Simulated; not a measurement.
# CuO2, a composed functional: a self-consistent calculation at fixed positions

Program: an electronic-structure code (development build), plane waves with its own PAW datasets. The cell is a known structure type with other elements put in, then strained and with its atoms displaced. It was generated, and needn't be a real material.

## Input

Lengths are in Å, energies in eV and positions fractional. Keys for the starting density, mixing and convergence are left out.

```yaml
crystal:
  lattice:
    - [0.034957, 2.356287, 2.361249]
    - [2.377505, -0.024872, 2.421078]
    - [2.364122, 2.402733, -0.011489]
  atoms:
    - { symbol: Cu, position: [0.981331, 0.017739, 0.981702], spin: 1.0 }
    - { symbol: O, position: [0.253211, 0.265545, 0.226972] }
    - { symbol: O, position: [0.793024, 0.702064, 0.762303] }
kpoints:
  mp_grid: { grid: [7, 6, 6], shift: [0, 0, 0] }
magnetization:
  spin_polarized: true
scf:
  occupations: { method: fermi_dirac }
hamiltonian:
  pseudopotentials: { kind: paw }
  xc:
    exchange: hjs_pbesol
    correlation: pbesol
    exx: { coeff: 0.156, omega: 0.29 }
basis:
  ecutwfc: 420
```

## Result

- Free energy: -7712.2856 eV per cell, -2570.7619 eV per atom (its zero depends on the PAW datasets)
- Energy extrapolated to zero smearing: -7712.2729 eV per cell
- Valence electrons: 31
- k-points at the start of the run: 128
- Spin: collinear
- Total spin moment of the cell: about 3.0 μB

Electrons near each atom are the smooth valence density's integral over a sphere (radii in Å: Cu 1.40, O 0.95). The spheres may overlap, only waves up to 11 Å⁻¹ are summed, and the values aren't ionic charges. The spin moments are the program's own, from other spheres that don't overlap.

| Atom | Electrons | Spin moment, μB |
|---|---|---|
| Cu 1 | 19.17 | 0.90 |
| O 2 | 5.49 | 1.02 |
| O 3 | 5.50 | 1.01 |

Long-wave Fourier components of the smooth valence density, as its integral over the cell times exp(-iG·r), in electrons:

| h k l | d, Å | Re | Im |
|---|---|---|---|
| 0 1 0 | 2.786 | 12.2 | -1.72 |
| 0 0 1 | 2.765 | 14.7 | 1.62 |
| 1 1 1 | 2.748 | 13.4 | 1.67 |
| 1 0 0 | 2.695 | 14.6 | 1.46 |
| 1 1 0 | 2.396 | 5.58 | 0.39 |
| 1 0 1 | 2.391 | 5.43 | 3.75 |
| 0 1 1 | 2.353 | 5.63 | -0.92 |
| 0 1 -1 | 1.718 | 14.1 | -1.94 |
| 1 2 1 | 1.696 | 14.3 | 0.50 |
| 1 1 2 | 1.685 | 13.9 | 2.39 |
| 1 -1 0 | 1.669 | 13.4 | 1.19 |
| 2 1 1 | 1.668 | 13.7 | 1.62 |
| 1 0 -1 | 1.662 | 13.9 | -0.75 |
| 1 2 0 | 1.461 | 9.15 | -0.81 |

This state isn't known to be the ground state.
